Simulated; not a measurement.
# H4PtNa2, revPBE: a self-consistent calculation at fixed positions

Program: an electronic-structure code (development build), plane waves with its own PAW datasets. The cell matches entry 8104240 of the Crystallography Open Database, at 1.029 times its volume per atom.

## Input

Lengths are in Å, energies in eV and positions fractional. Keys for the starting density, mixing and convergence are left out.

```yaml
crystal:
  lattice:
    - [-2.659941, 2.659941, 3.432182]
    - [2.659941, -2.659941, 3.432182]
    - [2.659941, 2.659941, -3.432182]
  atoms:
    - { symbol: H, position: [0.214, 0.214, 0.428] }
    - { symbol: H, position: [0.214, 0.786, 0.0] }
    - { symbol: H, position: [0.786, 0.786, 0.572] }
    - { symbol: H, position: [0.786, 0.214, 0.0] }
    - { symbol: Pt, position: [0.0, 0.0, 0.0] }
    - { symbol: Na, position: [0.75, 0.25, 0.5] }
    - { symbol: Na, position: [0.25, 0.75, 0.5] }
kpoints:
  mp_grid: { grid: [4, 4, 5], shift: [0.5, 0.5, 0.5] }
magnetization:
  spin_polarized: false
scf:
  occupations: { method: cold, width: 0.1012 }
  lower_state_search: "off"
hamiltonian:
  pseudopotentials: { kind: paw }
  xc: revpbe
basis:
  ecutwfc: 420
```

## Result

- Free energy: -15575.8952 eV per cell, -2225.1279 eV per atom (its zero depends on the PAW datasets)
- Energy extrapolated to zero smearing: -15575.8952 eV per cell
- Valence electrons: 40
- k-points at the start of the run: 26
- Spin: not polarised

Electrons near each atom are the smooth valence density's integral over a sphere (radii in Å: H 0.66, Pt 1.40, Na 1.40). The spheres may overlap, only waves up to 11 Å⁻¹ are summed, and the values aren't ionic charges.

| Atom | Electrons |
|---|---|
| H 1 | 0.74 |
| H 2 | 0.74 |
| H 3 | 0.74 |
| H 4 | 0.74 |
| Pt 5 | 17.50 |
| Na 6 | 8.23 |
| Na 7 | 8.23 |

Long-wave Fourier components of the smooth valence density, as its integral over the cell times exp(-iG·r), in electrons:

| h k l | d, Å | Re | Im |
|---|---|---|---|
| 0 1 0 | 4.205 | 14.6 | 0.00 |
| 0 1 -1 | 4.205 | 14.6 | 0.00 |
| 1 0 0 | 4.205 | 14.6 | 0.00 |
| 1 0 -1 | 4.205 | 14.6 | 0.00 |
| 0 0 1 | 3.762 | -1.33 | 0.00 |
| 1 -1 0 | 3.762 | -1.33 | 0.00 |
| 1 1 -1 | 3.432 | 1.31 | 0.00 |
| 1 -1 1 | 2.660 | 19.9 | 0.00 |
| 1 -1 -1 | 2.660 | 19.9 | 0.00 |
| 0 2 -1 | 2.535 | 21.4 | 0.00 |
| 1 1 0 | 2.535 | 21.4 | 0.00 |
| 1 1 -2 | 2.535 | 21.4 | 0.00 |
| 2 0 -1 | 2.535 | 21.4 | 0.00 |
| 0 1 1 | 2.248 | 7.16 | 0.00 |

This state isn't known to be the ground state.
